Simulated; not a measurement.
# W2C2, PBE: a self-consistent calculation at fixed positions

Program: an electronic-structure code (development build), plane waves with its own PAW datasets. The cell matches entry 2102274 of the Crystallography Open Database, at 0.971 times its volume per atom.

## Input

Lengths are in Å, energies in eV and positions fractional. Keys for the starting density, mixing and convergence are left out.

```yaml
crystal:
  lattice:
    - [1.43362687, 2.48311781, 0.0]
    - [-1.43362687, 2.48311781, 2.80208889]
    - [2.86725375, 0.0, 2.80208889]
  atoms:
    - { symbol: W, position: [0.0, 0.0, 0.0], spin: 1, spin_axis: [-0.66259, -0.31697, 0.67861] }
    - { symbol: W, position: [0.5, 0.5, 0.5], spin: 1, spin_axis: [0.75865, 0.1962, 0.62126] }
    - { symbol: C, position: [0.25, 0.08333, 0.41667] }
    - { symbol: C, position: [0.75, 0.58333, 0.91667] }
kpoints:
  mp_grid: { grid: [7, 5, 5], shift: [0.0, 0.0, 0.0] }
magnetization:
  noncollinear: true
  spin_orbit: false
scf:
  occupations: { method: fermi_dirac }
hamiltonian:
  pseudopotentials: { kind: paw }
  xc: pbe
basis:
  ecutwfc: 420
```

## Result

- Free energy: -21271.9749 eV per cell, -5317.9937 eV per atom (its zero depends on the PAW datasets)
- Energy extrapolated to zero smearing: -21271.9651 eV per cell
- Valence electrons: 36
- k-points at the start of the run: 54
- Spin: spinor wavefunctions, with every site's spin moment under 0.01 μB

Electrons near each atom are the smooth valence density's integral over a sphere (radii in Å: W 1.40, C 1.06). The spheres may overlap, only waves up to 11 Å⁻¹ are summed, and the values aren't ionic charges.

| Atom | Electrons |
|---|---|
| W 1 | 13.16 |
| W 2 | 13.16 |
| C 3 | 4.19 |
| C 4 | 4.19 |

Long-wave Fourier components of the smooth valence density, as its integral over the cell times exp(-iG·r), in electrons:

| h k l | d, Å | Re | Im |
|---|---|---|---|
| 0 1 1 | 2.802 | 9.09 | 0.00 |
| 1 0 1 | 2.483 | 9.52 | 3.20 |
| 1 1 0 | 2.483 | 9.52 | -3.20 |
| 0 1 -1 | 2.483 | 9.52 | 3.20 |
| 1 1 2 | 1.858 | 7.61 | -1.80 |
| 1 -1 0 | 1.858 | 7.61 | -1.80 |
| 1 0 -1 | 1.858 | 7.61 | 1.80 |
| 1 2 1 | 1.858 | 7.61 | 1.80 |
| 0 0 2 | 1.858 | 7.61 | 1.80 |
| 0 2 0 | 1.858 | 7.61 | -1.80 |
| 2 1 1 | 1.434 | 3.91 | 0.00 |
| 1 -1 2 | 1.434 | 3.90 | 0.00 |
| 1 2 -1 | 1.434 | 3.90 | 0.00 |
| 0 2 2 | 1.401 | 3.54 | 0.00 |

This state isn't known to be the ground state.
